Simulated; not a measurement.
# Zr2Te2Si2Au, r2SCAN: a self-consistent calculation at fixed positions

Program: an electronic-structure code (development build), plane waves with its own PAW datasets. The cell is a crystal's, with a point defect. It was generated, and needn't be a real material.

## Input

Lengths are in Å, energies in eV and positions fractional. Keys for the starting density, mixing and convergence are left out.

```yaml
crystal:
  lattice:
    - [3.845597, -0.011942, 0.053033]
    - [-0.011942, 3.756871, -0.044807]
    - [0.136377, -0.115223, 9.887637]
  atoms:
    - { symbol: Zr, position: [0.232048, 0.264138, 0.724377] }
    - { symbol: Zr, position: [0.769708, 0.728467, 0.279737] }
    - { symbol: Te, position: [0.236648, 0.224962, 0.151558] }
    - { symbol: Te, position: [0.724963, 0.753024, 0.859736] }
    - { symbol: Si, position: [0.754935, 0.239403, 0.490487] }
    - { symbol: Si, position: [0.262026, 0.749892, 0.50664] }
    - { symbol: Au, position: [0.205514, 0.20828, 0.39359] }
kpoints:
  mp_grid: { grid: [5, 5, 2], shift: [0.0, 0.0, 0.5] }
magnetization:
  spin_polarized: false
scf:
  occupations: { method: fermi_dirac }
  lower_state_search: "off"
hamiltonian:
  pseudopotentials: { kind: paw }
  xc: r2scan
basis:
  ecutwfc: 500
```

## Result

- Free energy: -36819.8890 eV per cell, -5259.9841 eV per atom (its zero depends on the PAW datasets)
- Energy extrapolated to zero smearing: -36819.8210 eV per cell
- Valence electrons: 83
- k-points at the start of the run: 25
- Spin: not polarised

Electrons near each atom are the smooth valence density's integral over a sphere (radii in Å: Zr 1.40, Te 1.40, Si 1.40, Au 1.40). The spheres may overlap, only waves up to 11 Å⁻¹ are summed, and the values aren't ionic charges.

| Atom | Electrons |
|---|---|
| Zr 1 | 9.91 |
| Zr 2 | 10.25 |
| Te 3 | 14.45 |
| Te 4 | 14.22 |
| Si 5 | 4.79 |
| Si 6 | 4.31 |
| Au 7 | 19.25 |

Long-wave Fourier components of the smooth valence density, as its integral over the cell times exp(-iG·r), in electrons:

| h k l | d, Å | Re | Im |
|---|---|---|---|
| 0 0 1 | 9.883 | -6.76 | -11.8 |
| 0 0 2 | 4.941 | -14.7 | 16.2 |
| 1 0 0 | 3.845 | 4.74 | -13.2 |
| 0 1 0 | 3.756 | 3.98 | -13.0 |
| 1 0 1 | 3.617 | -14.7 | 5.92 |
| 1 0 -1 | 3.550 | 7.29 | 14.7 |
| 0 1 -1 | 3.539 | 9.91 | 13.5 |
| 0 1 1 | 3.484 | -12.7 | 7.38 |
| 0 0 3 | 3.294 | -9.37 | -9.73 |
| 1 0 2 | 3.075 | -12.4 | -0.19 |
| 0 1 -2 | 3.025 | 12.6 | -2.90 |
| 1 0 -2 | 2.995 | 10.8 | -2.25 |
| 0 1 2 | 2.957 | -9.33 | 0.33 |
| 1 -1 0 | 2.695 | 35.7 | 0.89 |

This state isn't known to be the ground state.
